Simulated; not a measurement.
# Rb2Se, a composed functional: a self-consistent calculation at fixed positions

Program: an electronic-structure code (development build), plane waves with its own PAW datasets. The cell is a crystal's, with a point defect. It was generated, and needn't be a real material.

## Input

Lengths are in Å, energies in eV and positions fractional. Keys for the starting density, mixing and convergence are left out.

```yaml
crystal:
  lattice:
    - [0.013411, 4.083721, 4.023578]
    - [3.960593, 0.01371, 4.023278]
    - [4.039066, 4.161894, -0.064763]
  atoms:
    - { symbol: Rb, position: [0.998964, 0.026973, 0.979579] }
    - { symbol: Rb, position: [0.2559, 0.270781, 0.236633] }
    - { symbol: Se, position: [0.741937, 0.744762, 0.776745] }
kpoints:
  mp_grid: { grid: [4, 4, 4], shift: [0.5, 0.5, 0.0] }
magnetization:
  spin_polarized: false
scf:
  occupations: { method: fermi_dirac }
  lower_state_search: "off"
hamiltonian:
  pseudopotentials: { kind: paw }
  xc: { exchange: { slater: 0.41, rpbe: 0.59 }, correlation: pbesol }
basis:
  ecutwfc: 420
```

## Result

- Free energy: -11873.4042 eV per cell, -3957.8014 eV per atom (its zero depends on the PAW datasets)
- Energy extrapolated to zero smearing: -11873.4042 eV per cell
- Valence electrons: 34
- k-points at the start of the run: 32
- Spin: not polarised

Electrons near each atom are the smooth valence density's integral over a sphere (radii in Å: Rb 1.40, Se 1.40). The spheres may overlap, only waves up to 11 Å⁻¹ are summed, and the values aren't ionic charges.

| Atom | Electrons |
|---|---|
| Rb 1 | 7.47 |
| Rb 2 | 7.43 |
| Se 3 | 14.88 |

Long-wave Fourier components of the smooth valence density, as the integral over the cell of the density times exp(-iG·r), in electrons:

| h k l | d, Å | Re | Im |
|---|---|---|---|
| 0 0 1 | 4.766 | 9.05 | 8.23 |
| 1 1 1 | 4.666 | 5.52 | -7.76 |
| 1 0 0 | 4.647 | 5.22 | 7.60 |
| 0 1 0 | 4.644 | 4.80 | 6.58 |
| 1 0 1 | 4.115 | -12.9 | 2.02 |
| 1 1 0 | 4.055 | -12.8 | -1.06 |
| 0 1 1 | 3.992 | -12.7 | 1.76 |
| 0 1 -1 | 2.911 | 18.1 | 0.11 |
| 1 1 2 | 2.898 | 18.2 | -2.28 |
| 1 0 -1 | 2.868 | 18.0 | 1.34 |
| 2 1 1 | 2.866 | 18.3 | -0.93 |
| 1 -1 0 | 2.833 | 18.0 | 1.21 |
| 1 2 1 | 2.822 | 17.8 | -2.12 |
| 1 0 2 | 2.501 | -0.03 | -5.07 |

This state isn't known to be the ground state.
